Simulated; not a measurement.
# Ir4Tm2, r2SCAN: a self-consistent calculation at fixed positions

Program: an electronic-structure code (development build), plane waves with its own PAW datasets. The cell is a known structure type with other elements put in, at an estimated volume. It was generated, and needn't be a real material.

## Input

Lengths are in Å, energies in eV and positions fractional. Keys for the starting density, mixing and convergence are left out.

```yaml
crystal:
  lattice:
    - [0.0, 3.691333, 3.691333]
    - [3.691333, 0.0, 3.691333]
    - [3.691333, 3.691333, 0.0]
  atoms:
    - { symbol: Ir, position: [0.625, 0.625, 0.625] }
    - { symbol: Ir, position: [0.125, 0.625, 0.625] }
    - { symbol: Ir, position: [0.625, 0.625, 0.125] }
    - { symbol: Ir, position: [0.625, 0.125, 0.625] }
    - { symbol: Tm, position: [0.0, 0.0, 0.0] }
    - { symbol: Tm, position: [0.25, 0.25, 0.25] }
kpoints:
  mp_grid: { grid: [4, 4, 4], shift: [0.0, 0.0, 0.0] }
magnetization:
  spin_polarized: false
scf:
  occupations: { method: fermi_dirac, width: 0.1273 }
  lower_state_search: standard
hamiltonian:
  pseudopotentials: { kind: paw }
  xc: r2scan
basis:
  ecutwfc: 500
```

## Result

- Free energy: -73643.4250 eV per cell, -12273.9042 eV per atom (its zero depends on the PAW datasets)
- Energy extrapolated to zero smearing: -73642.8981 eV per cell
- Valence electrons: 114
- k-points at the start of the run: 36 (the crystal's symmetry wasn't imposed)
- Spin: not polarised

Electrons near each atom are the smooth valence density's integral over a sphere (radii in Å: Ir 1.40, Tm 1.40). The spheres may overlap, only waves up to 11 Å⁻¹ are summed, and the values aren't ionic charges.

| Atom | Electrons |
|---|---|
| Ir 1 | 16.34 |
| Ir 2 | 16.34 |
| Ir 3 | 16.34 |
| Ir 4 | 16.34 |
| Tm 5 | 20.98 |
| Tm 6 | 20.98 |

Long-wave Fourier components of the smooth valence density, as its integral over the cell times exp(-iG·r), in electrons:

| h k l | d, Å | Re | Im |
|---|---|---|---|
| 0 0 1 | 4.262 | 0.34 | -0.34 |
| 0 1 0 | 4.262 | 0.34 | -0.34 |
| 1 0 0 | 4.262 | 0.34 | -0.34 |
| 1 1 1 | 4.262 | 0.34 | 0.34 |
| 0 1 -1 | 2.610 | 28.7 | 0.00 |
| 1 0 -1 | 2.610 | 28.7 | 0.00 |
| 1 1 2 | 2.610 | 28.7 | 0.00 |
| 1 2 1 | 2.610 | 28.7 | 0.00 |
| 1 -1 0 | 2.610 | 28.7 | 0.00 |
| 2 1 1 | 2.610 | 28.7 | 0.00 |
| 0 1 2 | 2.226 | 22.5 | 22.5 |
| 0 2 1 | 2.226 | 22.5 | 22.5 |
| 1 0 2 | 2.226 | 22.5 | 22.5 |
| 1 1 -1 | 2.226 | 22.5 | -22.5 |

This state isn't known to be the ground state.
